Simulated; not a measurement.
# Cd, PBE: a self-consistent calculation at fixed positions

Program: an electronic-structure code (development build), plane waves with its own PAW datasets. The cell is a known structure type with other elements put in, at an estimated volume. It was generated, and needn't be a real material.

## Input

Lengths are in Å, energies in eV and positions fractional. Keys for the starting density, mixing and convergence are left out.

```yaml
crystal:
  lattice:
    - [1.704053, 0.983837, 2.195853]
    - [-1.704053, 0.983837, 2.195853]
    - [0.0, -1.967674, 2.195853]
  atoms:
    - { symbol: Cd, position: [0.0, 0.0, 0.0] }
kpoints:
  mp_grid: { grid: [7, 7, 7], shift: [0.5, 0.5, 0.5] }
magnetization:
  spin_polarized: false
scf:
  occupations: { method: fermi_dirac }
  lower_state_search: "off"
hamiltonian:
  pseudopotentials: { kind: paw }
  xc: pbe
basis:
  ecutwfc: 420
```

## Result

- Free energy: -8254.4004 eV per cell, -8254.4004 eV per atom (its zero depends on the PAW datasets)
- Energy extrapolated to zero smearing: -8254.3946 eV per cell
- Valence electrons: 20
- k-points at the start of the run: 44
- Spin: not polarised

Electrons near each atom are the smooth valence density's integral over a sphere (radii in Å: Cd 1.40). The spheres may overlap, only waves up to 11 Å⁻¹ are summed, and the values aren't ionic charges.

| Atom | Electrons |
|---|---|
| Cd 1 | 18.75 |

Long-wave Fourier components of the smooth valence density, as its integral over the cell times exp(-iG·r), in electrons:

| h k l | d, Å | Re | Im |
|---|---|---|---|
| 0 0 1 | 2.693 | 12.4 | 0.00 |
| 0 1 0 | 2.693 | 12.4 | 0.00 |
| 1 0 0 | 2.693 | 12.4 | 0.00 |
| 1 1 0 | 2.198 | 10.3 | 0.00 |
| 0 1 1 | 2.198 | 10.3 | 0.00 |
| 1 0 1 | 2.198 | 10.3 | 0.00 |
| 1 1 1 | 2.196 | 10.3 | 0.00 |
| 0 1 -1 | 1.704 | 7.38 | 0.00 |
| 1 0 -1 | 1.704 | 7.38 | 0.00 |
| 1 -1 0 | 1.704 | 7.38 | 0.00 |
| 1 1 -1 | 1.440 | 5.37 | 0.00 |
| 1 -1 1 | 1.440 | 5.37 | 0.00 |
| 1 -1 -1 | 1.440 | 5.37 | 0.00 |
| 1 1 2 | 1.438 | 5.38 | 0.00 |

This state isn't known to be the ground state.
